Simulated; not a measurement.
# TmGa3, a composed functional: a self-consistent calculation at fixed positions

Program: an electronic-structure code (development build), plane waves with its own PAW datasets. The cell matches entry 1522288 of the Crystallography Open Database, at 1.014 times its volume per atom.

## Input

Lengths are in Å, energies in eV and positions fractional. Keys for the starting density, mixing and convergence are left out.

```yaml
crystal:
  lattice:
    - [4.2076279, 0.0, 0.0]
    - [0.0, 4.2076279, 0.0]
    - [0.0, 0.0, 4.2076279]
  atoms:
    - { symbol: Tm, position: [0.0, 0.0, 0.0] }
    - { symbol: Ga, position: [0.0, 0.5, 0.5] }
    - { symbol: Ga, position: [0.5, 0.0, 0.5] }
    - { symbol: Ga, position: [0.5, 0.5, 0.0] }
kpoints:
  mp_grid: { grid: [4, 4, 4], shift: [0.5, 0.5, 0.5] }
magnetization:
  spin_polarized: false
scf:
  occupations: { method: fermi_dirac }
  lower_state_search: "off"
hamiltonian:
  pseudopotentials: { kind: paw }
  xc: { exchange: slater, correlation: lyp }
basis:
  ecutwfc: 420
```

## Result

- Free energy: -23611.8941 eV per cell, -5902.9735 eV per atom (its zero depends on the PAW datasets)
- Energy extrapolated to zero smearing: -23611.7344 eV per cell
- Valence electrons: 62
- k-points at the start of the run: 4
- Spin: not polarised

Electrons near each atom are the smooth valence density's integral over a sphere (radii in Å: Tm 1.40, Ga 1.40). The spheres may overlap, only waves up to 11 Å⁻¹ are summed, and the values aren't ionic charges.

| Atom | Electrons |
|---|---|
| Tm 1 | 21.02 |
| Ga 2 | 11.96 |
| Ga 3 | 11.96 |
| Ga 4 | 11.96 |

Long-wave Fourier components of the smooth valence density, as its integral over the cell times exp(-iG·r), in electrons:

| h k l | d, Å | Re | Im |
|---|---|---|---|
| 0 0 1 | 4.208 | 7.97 | 0.00 |
| 0 1 0 | 4.208 | 7.97 | 0.00 |
| 1 0 0 | 4.208 | 7.97 | 0.00 |
| 0 1 1 | 2.975 | 6.59 | 0.00 |
| 0 1 -1 | 2.975 | 6.59 | 0.00 |
| 1 0 1 | 2.975 | 6.59 | 0.00 |
| 1 0 -1 | 2.975 | 6.59 | 0.00 |
| 1 1 0 | 2.975 | 6.59 | 0.00 |
| 1 -1 0 | 2.975 | 6.59 | 0.00 |
| 1 1 1 | 2.429 | 37.5 | 0.00 |
| 1 1 -1 | 2.429 | 37.5 | 0.00 |
| 1 -1 1 | 2.429 | 37.5 | 0.00 |
| 1 -1 -1 | 2.429 | 37.5 | 0.00 |
| 0 0 2 | 2.104 | 33.7 | 0.00 |

This state isn't known to be the ground state.
